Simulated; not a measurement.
# Pt4Gd2, r2SCAN: a self-consistent calculation at fixed positions

Program: an electronic-structure code (development build), plane waves with its own PAW datasets. The cell is strained, with displaced atoms. It was generated, and needn't be a real material.

## Input

Lengths are in Å, energies in eV and positions fractional. Keys for the starting density, mixing and convergence are left out.

```yaml
crystal:
  lattice:
    - [-0.000642, 3.818921, 3.736169]
    - [3.913659, -0.057804, 3.793331]
    - [3.756016, 3.71844, 0.09984]
  atoms:
    - { symbol: Pt, position: [0.636707, 0.656105, 0.566161] }
    - { symbol: Pt, position: [0.099692, 0.613047, 0.631332] }
    - { symbol: Pt, position: [0.653532, 0.649886, 0.104599] }
    - { symbol: Pt, position: [0.661632, 0.098752, 0.591173] }
    - { symbol: Gd, position: [0.006327, 0.985705, 0.014299] }
    - { symbol: Gd, position: [0.235204, 0.260384, 0.235357] }
kpoints:
  mp_grid: { grid: [4, 4, 4], shift: [0.5, 0.0, 0.0] }
magnetization:
  spin_polarized: false
scf:
  occupations: { method: fermi_dirac }
  lower_state_search: standard
hamiltonian:
  pseudopotentials: { kind: paw }
  xc: r2scan
basis:
  ecutwfc: 500
```

## Result

- Free energy: -68828.8877 eV per cell, -11471.4813 eV per atom (its zero depends on the PAW datasets)
- Energy extrapolated to zero smearing: -68828.7244 eV per cell
- Valence electrons: 108
- k-points at the start of the run: 32
- Spin: not polarised

Electrons near each atom are the smooth valence density's integral over a sphere (radii in Å: Pt 1.40, Gd 1.40). The spheres may overlap, only waves up to 11 Å⁻¹ are summed, and the values aren't ionic charges.

| Atom | Electrons |
|---|---|
| Pt 1 | 17.37 |
| Pt 2 | 17.34 |
| Pt 3 | 17.44 |
| Pt 4 | 17.30 |
| Gd 5 | 16.03 |
| Gd 6 | 15.95 |

Long-wave Fourier components of the smooth valence density, as the integral over the cell of the density times exp(-iG·r), in electrons:

| h k l | d, Å | Re | Im |
|---|---|---|---|
| 0 1 0 | 4.469 | -2.75 | 11.9 |
| 1 1 1 | 4.383 | -7.23 | -6.90 |
| 1 0 0 | 4.380 | 1.57 | 11.9 |
| 0 0 1 | 4.229 | -8.30 | 0.34 |
| 0 1 1 | 3.830 | -1.70 | -1.06 |
| 1 0 1 | 3.795 | 2.85 | -3.48 |
| 1 1 0 | 3.712 | -9.81 | 1.09 |
| 1 -1 0 | 2.754 | 19.9 | 4.31 |
| 1 2 1 | 2.723 | 18.6 | -1.95 |
| 2 1 1 | 2.671 | 18.4 | -6.81 |
| 1 1 2 | 2.641 | 18.6 | 1.99 |
| 0 1 -1 | 2.637 | 17.1 | -0.60 |
| 1 0 -1 | 2.611 | 17.2 | -6.58 |
| 0 2 1 | 2.353 | 14.8 | 24.5 |

This state isn't known to be the ground state. Spin polarisation was switched off, and a magnetic state may lie much lower.
